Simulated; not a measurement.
# Ru, r2SCAN: a self-consistent calculation at fixed positions

Program: an electronic-structure code (development build), plane waves with its own PAW datasets. The system is an isolated atom, molecule or cluster in a periodic box.

## Input

Lengths are in Å, energies in eV and positions fractional. Keys for the starting density, mixing and convergence are left out.

```yaml
crystal:
  lattice:
    - [10.93416, 0.0, 0.0]
    - [0.0, 10.93416, 0.0]
    - [0.0, 0.0, 10.93416]
  atoms:
    - { symbol: Ru, position: [0.5, 0.5, 0.5], spin: 4.0 }
kpoints:
  mp_grid: { grid: [1, 1, 1], shift: [0.0, 0.0, 0.0] }
magnetization:
  spin_polarized: true
scf:
  occupations: { method: gaussian, width: 0.0606 }
hamiltonian:
  pseudopotentials: { kind: paw }
  xc: r2scan
basis:
  ecutwfc: 500
```

## Result

- Free energy: -5884.4105 eV per cell, -5884.4105 eV per atom (its zero depends on the PAW datasets)
- Energy extrapolated to zero smearing: -5884.4105 eV per cell
- Valence electrons: 16
- k-points at the start of the run: 1
- Spin: collinear
- Total spin moment of the cell: about 4.0 μB

Electrons near each atom are the smooth valence density's integral over a sphere (radii in Å: Ru 1.40). The spheres may overlap, only waves up to 11 Å⁻¹ are summed, and the values aren't ionic charges. The spin moments are the program's own, from other spheres that don't overlap.

| Atom | Electrons | Spin moment, μB |
|---|---|---|
| Ru 1 | 14.48 | 4.00 |

Long-wave Fourier components of the smooth valence density, as its integral over the cell times exp(-iG·r), in electrons:

| h k l | d, Å | Re | Im |
|---|---|---|---|
| 0 0 1 | 10.934 | -15.3 | 0.00 |
| 0 1 0 | 10.934 | -15.3 | 0.00 |
| 1 0 0 | 10.934 | -15.3 | 0.00 |
| 0 1 1 | 7.732 | 14.6 | 0.00 |
| 0 1 -1 | 7.732 | 14.6 | 0.00 |
| 1 0 1 | 7.732 | 14.6 | 0.00 |
| 1 0 -1 | 7.732 | 14.6 | 0.00 |
| 1 1 0 | 7.732 | 14.6 | 0.00 |
| 1 -1 0 | 7.732 | 14.6 | 0.00 |
| 1 1 1 | 6.313 | -14.0 | 0.00 |
| 1 1 -1 | 6.313 | -14.0 | 0.00 |
| 1 -1 1 | 6.313 | -14.0 | 0.00 |
| 1 -1 -1 | 6.313 | -14.0 | 0.00 |
| 0 0 2 | 5.467 | 13.5 | 0.00 |

This state isn't known to be the ground state.
